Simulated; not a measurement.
# H4Pb2Cd2, PBE: a self-consistent calculation at fixed positions

Program: an electronic-structure code (development build), plane waves with its own PAW datasets. The cell is a known structure type with other elements put in, at an estimated volume. It was generated, and needn't be a real material.

## Input

Lengths are in Å, energies in eV and positions fractional. Keys for the starting density, mixing and convergence are left out.

```yaml
crystal:
  lattice:
    - [5.743529, 0.0, 0.0]
    - [-0.70329, 5.686789, 0.0]
    - [0.0, 0.0, 3.458561]
  atoms:
    - { symbol: H, position: [0.0, 0.0, 0.0] }
    - { symbol: Pb, position: [0.274, 0.231, 0.5] }
    - { symbol: Pb, position: [0.726, 0.769, 0.5] }
    - { symbol: H, position: [0.5, 0.0, 0.0] }
    - { symbol: H, position: [0.0, 0.5, 0.5] }
    - { symbol: H, position: [0.5, 0.5, 0.0] }
    - { symbol: Cd, position: [0.2, 0.736, 0.0] }
    - { symbol: Cd, position: [0.8, 0.264, 0.0] }
kpoints:
  mp_grid: { grid: [3, 3, 5], shift: [0.0, 0.5, 0.5] }
magnetization:
  spin_polarized: false
scf:
  occupations: { method: fermi_dirac, width: 0.0134 }
  lower_state_search: "off"
hamiltonian:
  pseudopotentials: { kind: paw }
  xc: pbe
basis:
  ecutwfc: 420
```

## Result

- Free energy: -40380.7059 eV per cell, -5047.5882 eV per atom (its zero depends on the PAW datasets)
- Energy extrapolated to zero smearing: -40380.7041 eV per cell
- Valence electrons: 72
- k-points at the start of the run: 15
- Spin: not polarised

Electrons near each atom are the smooth valence density's integral over a sphere (radii in Å: H 0.66, Pb 1.40, Cd 1.40). The spheres may overlap, only waves up to 11 Å⁻¹ are summed, and the values aren't ionic charges.

| Atom | Electrons |
|---|---|
| H 1 | 0.62 |
| Pb 2 | 11.96 |
| Pb 3 | 11.96 |
| H 4 | 0.59 |
| H 5 | 0.57 |
| H 6 | 0.56 |
| Cd 7 | 18.77 |
| Cd 8 | 18.77 |

Long-wave Fourier components of the smooth valence density, as its integral over the cell times exp(-iG·r), in electrons:

| h k l | d, Å | Re | Im |
|---|---|---|---|
| 1 0 0 | 5.700 | 7.45 | 0.00 |
| 0 1 0 | 5.687 | -0.40 | 0.00 |
| 1 -1 0 | 4.298 | -12.4 | 0.00 |
| 1 1 0 | 3.799 | 9.96 | 0.00 |
| 0 0 1 | 3.459 | 13.8 | 0.00 |
| 1 0 1 | 2.957 | 9.10 | 0.00 |
| 1 0 -1 | 2.957 | 9.10 | 0.00 |
| 0 1 1 | 2.955 | -2.74 | 0.00 |
| 0 1 -1 | 2.955 | -2.74 | 0.00 |
| 2 0 0 | 2.850 | -31.9 | 0.00 |
| 0 2 0 | 2.843 | -36.6 | 0.00 |
| 1 -1 1 | 2.695 | -35.7 | 0.00 |
| 1 -1 -1 | 2.695 | -35.7 | 0.00 |
| 2 -1 0 | 2.683 | -18.1 | 0.00 |

This state isn't known to be the ground state.
